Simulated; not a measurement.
# Ca6N2P2In2Ag2, r2SCAN: a self-consistent calculation at fixed positions

Program: an electronic-structure code (development build), plane waves with its own PAW datasets. The cell is a stack of two films. It was generated, and needn't be a real material.

## Input

Lengths are in Å, energies in eV and positions fractional. Keys for the starting density, mixing and convergence are left out.

```yaml
crystal:
  lattice:
    - [4.770494, -0.006849, -0.013087]
    - [0.006849, -4.67788, -0.009246]
    - [-0.041362, 0.029221, 14.806016]
  atoms:
    - { symbol: Ca, position: [0.416391, 0.58678, 0.084669] }
    - { symbol: Ca, position: [0.400042, 0.594677, 0.412883] }
    - { symbol: Ca, position: [0.910503, 0.591867, 0.248684] }
    - { symbol: Ca, position: [0.905536, 0.585353, 0.58037] }
    - { symbol: Ca, position: [0.909118, 0.0911, 0.086152] }
    - { symbol: Ca, position: [0.903468, 0.093722, 0.413233] }
    - { symbol: "N", position: [0.89765, 0.601789, 0.083311] }
    - { symbol: "N", position: [0.916519, 0.590321, 0.415275] }
    - { symbol: P, position: [0.402199, 0.093256, 0.251247] }
    - { symbol: P, position: [0.407829, 0.094301, 0.579252] }
    - { symbol: In, position: [0.834487, 0.965248, 0.908996] }
    - { symbol: In, position: [0.331848, 0.473987, 0.915961] }
    - { symbol: Ag, position: [0.327022, 0.969822, 0.73424] }
    - { symbol: Ag, position: [0.822228, 0.46419, 0.799426] }
kpoints:
  mp_grid: { grid: [4, 4, 2], shift: [0.0, 0.0, 0.0] }
magnetization:
  spin_polarized: false
scf:
  occupations: { method: fermi_dirac }
  lower_state_search: "off"
hamiltonian:
  pseudopotentials: { kind: paw }
  xc: r2scan
basis:
  ecutwfc: 500
```

## Result

- Free energy: -39657.0810 eV per cell, -2832.6486 eV per atom (its zero depends on the PAW datasets)
- Energy extrapolated to zero smearing: -39657.0319 eV per cell
- Valence electrons: 144
- k-points at the start of the run: 20
- Spin: not polarised

Electrons near each atom are the smooth valence density's integral over a sphere (radii in Å: Ca 1.40, N 1.02, P 1.39, In 1.40, Ag 1.40). The spheres may overlap, only waves up to 11 Å⁻¹ are summed, and the values aren't ionic charges.

| Atom | Electrons |
|---|---|
| Ca 1 | 8.66 |
| Ca 2 | 8.54 |
| Ca 3 | 8.48 |
| Ca 4 | 8.36 |
| Ca 5 | 8.65 |
| Ca 6 | 8.57 |
| N 7 | 4.77 |
| N 8 | 4.84 |
| P 9 | 4.29 |
| P 10 | 4.36 |
| In 11 | 11.43 |
| In 12 | 11.45 |
| Ag 13 | 17.96 |
| Ag 14 | 18.00 |

Long-wave Fourier components of the smooth valence density, as its integral over the cell times exp(-iG·r), in electrons:

| h k l | d, Å | Re | Im |
|---|---|---|---|
| 0 0 1 | 14.806 | 12.9 | 17.1 |
| 0 0 2 | 7.403 | -5.81 | 16.6 |
| 0 0 3 | 4.935 | -10.1 | -21.9 |
| 1 0 0 | 4.770 | 14.1 | 9.60 |
| 0 1 0 | 4.678 | -14.5 | 9.09 |
| 1 0 -1 | 4.548 | -4.07 | 10.5 |
| 1 0 1 | 4.533 | 3.24 | -1.93 |
| 0 1 -1 | 4.466 | -7.36 | -8.96 |
| 0 1 1 | 4.455 | 0.25 | 4.10 |
| 1 0 -2 | 4.020 | 11.0 | -0.09 |
| 1 0 2 | 4.000 | -5.01 | 6.14 |
| 0 1 -2 | 3.962 | -9.06 | 9.45 |
| 0 1 2 | 3.947 | -1.86 | -6.84 |
| 0 0 4 | 3.701 | -6.03 | -2.21 |

This state isn't known to be the ground state.
